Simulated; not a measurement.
# Rb2F6GeHg, a composed functional: a self-consistent calculation at fixed positions

Program: an electronic-structure code (development build), plane waves with its own PAW datasets. The cell is a crystal's, with a point defect. It was generated, and needn't be a real material.

## Input

Lengths are in Å, energies in eV and positions fractional. Keys for the starting density, mixing and convergence are left out.

```yaml
crystal:
  lattice:
    - [6.1207, 0.027849, -0.060335]
    - [-3.036233, 5.278946, 0.148757]
    - [-0.049657, 0.112701, 4.971842]
  atoms:
    - { symbol: Rb, position: [0.323761, 0.641541, 0.690103] }
    - { symbol: Rb, position: [0.667987, 0.331922, 0.292799] }
    - { symbol: F, position: [0.146313, 0.860584, 0.244075] }
    - { symbol: F, position: [0.131601, 0.274597, 0.235174] }
    - { symbol: F, position: [0.706942, 0.846373, 0.212954] }
    - { symbol: F, position: [0.862677, 0.158817, 0.803838] }
    - { symbol: F, position: [0.279561, 0.117196, 0.767972] }
    - { symbol: F, position: [0.882478, 0.742049, 0.791653] }
    - { symbol: Ge, position: [0.012981, 0.026936, 0.014984] }
    - { symbol: Hg, position: [0.028682, 0.044283, 0.45726] }
kpoints:
  mp_grid: { grid: [4, 4, 4], shift: [0.0, 0.0, 0.5] }
magnetization:
  spin_polarized: false
scf:
  occupations: { method: fermi_dirac }
  lower_state_search: "off"
hamiltonian:
  pseudopotentials: { kind: paw }
  xc: { exchange: { slater: 0.33, pbe: 0.67 }, correlation: lyp }
basis:
  ecutwfc: 420
```

## Result

- Free energy: -29170.9251 eV per cell, -2917.0925 eV per atom (its zero depends on the PAW datasets)
- Energy extrapolated to zero smearing: -29170.9238 eV per cell
- Valence electrons: 94
- k-points at the start of the run: 32
- Spin: not polarised

Electrons near each atom are the smooth valence density's integral over a sphere (radii in Å: Rb 1.40, F 0.96, Ge 1.40, Hg 1.40). The spheres may overlap, only waves up to 11 Å⁻¹ are summed, and the values aren't ionic charges.

| Atom | Electrons |
|---|---|
| Rb 1 | 7.44 |
| Rb 2 | 7.45 |
| F 3 | 6.82 |
| F 4 | 7.29 |
| F 5 | 6.77 |
| F 6 | 6.77 |
| F 7 | 6.79 |
| F 8 | 6.73 |
| Ge 9 | 15.31 |
| Hg 10 | 20.51 |

Long-wave Fourier components of the smooth valence density, as its integral over the cell times exp(-iG·r), in electrons:

| h k l | d, Å | Re | Im |
|---|---|---|---|
| 1 0 0 | 5.319 | 36.7 | -4.86 |
| 0 1 0 | 5.289 | 35.4 | -6.55 |
| 1 -1 0 | 5.275 | 34.9 | 2.41 |
| 0 0 1 | 4.967 | -1.37 | -6.04 |
| 0 1 1 | 3.705 | -1.54 | -2.41 |
| 1 -1 -1 | 3.690 | 0.89 | 5.50 |
| 1 0 1 | 3.640 | 2.76 | 1.07 |
| 1 0 -1 | 3.621 | -1.16 | 8.32 |
| 1 -1 1 | 3.546 | -0.45 | -4.65 |
| 0 1 -1 | 3.542 | 3.72 | 6.14 |
| 1 1 0 | 3.068 | 22.1 | -8.79 |
| 2 -1 0 | 3.060 | 21.5 | -1.37 |
| 1 -2 0 | 3.042 | 20.8 | 2.37 |
| 2 0 0 | 2.660 | 4.22 | -6.27 |

This state isn't known to be the ground state.
